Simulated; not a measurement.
# Ir3Hf, a composed functional: a self-consistent calculation at fixed positions

Program: an electronic-structure code (development build), plane waves with its own PAW datasets. The cell is a known structure type with other elements put in, then strained and with its atoms displaced. It was generated, and needn't be a real material.

## Input

Lengths are in Å, energies in eV and positions fractional. Keys for the starting density, mixing and convergence are left out.

```yaml
crystal:
  lattice:
    - [3.761504, 0.007271, -0.010655]
    - [0.007271, 3.773738, -0.027338]
    - [-0.010655, -0.027338, 3.810599]
  atoms:
    - { symbol: Ir, position: [0.017244, 0.531593, 0.515099] }
    - { symbol: Ir, position: [0.516443, 0.00163, 0.516908] }
    - { symbol: Ir, position: [0.464849, 0.514542, 0.009293] }
    - { symbol: Hf, position: [0.01807, 0.994482, 0.011514] }
kpoints:
  mp_grid: { grid: [5, 5, 5], shift: [0.0, 0.0, 0.0] }
magnetization:
  spin_polarized: false
scf:
  occupations: { method: fermi_dirac, width: 0.1001 }
  lower_state_search: "off"
hamiltonian:
  pseudopotentials: { kind: paw }
  xc:
    exchange: { pbe: { weight: 1.0, kappa: 0.876, mu: 0.2647 } }
    correlation: { pbe: { weight: 1.0, beta: 0.087 } }
basis:
  ecutwfc: 420
```

## Result

- Free energy: -51760.3952 eV per cell, -12940.0988 eV per atom (its zero depends on the PAW datasets)
- Energy extrapolated to zero smearing: -51760.3631 eV per cell
- Valence electrons: 77
- k-points at the start of the run: 63
- Spin: not polarised

Electrons near each atom are the smooth valence density's integral over a sphere (radii in Å: Ir 1.40, Hf 1.40). The spheres may overlap, only waves up to 11 Å⁻¹ are summed, and the values aren't ionic charges.

| Atom | Electrons |
|---|---|
| Ir 1 | 16.62 |
| Ir 2 | 16.57 |
| Ir 3 | 16.63 |
| Hf 4 | 24.90 |

Long-wave Fourier components of the smooth valence density, as its integral over the cell times exp(-iG·r), in electrons:

| h k l | d, Å | Re | Im |
|---|---|---|---|
| 0 0 1 | 3.810 | 7.98 | 0.28 |
| 0 1 0 | 3.773 | 8.20 | 4.05 |
| 1 0 0 | 3.761 | 8.07 | -4.96 |
| 0 1 -1 | 2.701 | 7.19 | 0.25 |
| 1 0 -1 | 2.684 | 7.61 | -2.99 |
| 1 0 1 | 2.669 | 7.09 | -4.47 |
| 1 1 0 | 2.669 | 7.62 | 3.55 |
| 0 1 1 | 2.662 | 7.03 | -0.80 |
| 1 -1 0 | 2.659 | 6.73 | 0.34 |
| 1 1 -1 | 2.201 | 33.2 | -0.29 |
| 1 -1 1 | 2.187 | 32.5 | -2.60 |
| 1 -1 -1 | 2.174 | 32.3 | 2.67 |
| 1 1 1 | 2.172 | 32.0 | -5.51 |
| 0 0 2 | 1.905 | 26.5 | -4.31 |

This state isn't known to be the ground state.
